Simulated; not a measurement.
# Sn4Fe2, PBE: a self-consistent calculation at fixed positions

Program: an electronic-structure code (development build), plane waves with its own PAW datasets. The cell is strained, with displaced atoms. It was generated, and needn't be a real material.

## Input

Lengths are in Å, energies in eV and positions fractional. Keys for the starting density, mixing and convergence are left out.

```yaml
crystal:
  lattice:
    - [0.038437, 0.149247, 5.511324]
    - [3.270896, -3.258801, 2.687624]
    - [3.329862, 3.356203, -2.640424]
  atoms:
    - { symbol: Sn, position: [0.661383, 0.489172, 0.796219] }
    - { symbol: Sn, position: [0.161985, 0.14791, 0.50859] }
    - { symbol: Sn, position: [0.306592, 0.519285, 0.184176] }
    - { symbol: Sn, position: [0.818477, 0.839488, 0.462777] }
    - { symbol: Fe, position: [0.197334, 0.989123, 0.933717] }
    - { symbol: Fe, position: [0.694612, 0.030249, 0.967566] }
kpoints:
  mp_grid: { grid: [4, 4, 4], shift: [0.0, 0.5, 0.0] }
magnetization:
  spin_polarized: false
scf:
  occupations: { method: fermi_dirac }
  lower_state_search: "off"
hamiltonian:
  pseudopotentials: { kind: paw }
  xc: pbe
basis:
  ecutwfc: 420
```

## Result

- Free energy: -33056.4115 eV per cell, -5509.4019 eV per atom (its zero depends on the PAW datasets)
- Energy extrapolated to zero smearing: -33056.2730 eV per cell
- Valence electrons: 88
- k-points at the start of the run: 32
- Spin: not polarised

Electrons near each atom are the smooth valence density's integral over a sphere (radii in Å: Sn 1.40, Fe 1.40). The spheres may overlap, only waves up to 11 Å⁻¹ are summed, and the values aren't ionic charges.

| Atom | Electrons |
|---|---|
| Sn 1 | 12.23 |
| Sn 2 | 12.27 |
| Sn 3 | 12.20 |
| Sn 4 | 12.23 |
| Fe 5 | 15.60 |
| Fe 6 | 15.53 |

Long-wave Fourier components of the smooth valence density, as the integral over the cell of the density times exp(-iG·r), in electrons:

| h k l | d, Å | Re | Im |
|---|---|---|---|
| 0 0 1 | 4.789 | 12.3 | 6.98 |
| 0 1 0 | 4.654 | 18.0 | -0.62 |
| 1 0 0 | 4.384 | 0.48 | -0.40 |
| 1 1 0 | 4.254 | 4.47 | 0.74 |
| 1 0 -1 | 4.200 | -1.11 | 0.81 |
| 1 1 -1 | 4.159 | -5.59 | -0.10 |
| 0 1 -1 | 3.377 | 2.99 | -7.62 |
| 0 1 1 | 3.299 | 10.6 | 4.66 |
| 2 1 -1 | 2.752 | 8.73 | -3.88 |
| 1 0 1 | 2.726 | -17.9 | -1.85 |
| 1 1 1 | 2.674 | 26.5 | 6.25 |
| 1 -1 0 | 2.662 | 16.9 | -0.18 |
| 1 1 -2 | 2.603 | -18.0 | 1.55 |
| 1 -1 -1 | 2.600 | -30.0 | -0.20 |

This state isn't known to be the ground state. Spin polarisation was switched off, and a magnetic state may lie much lower.
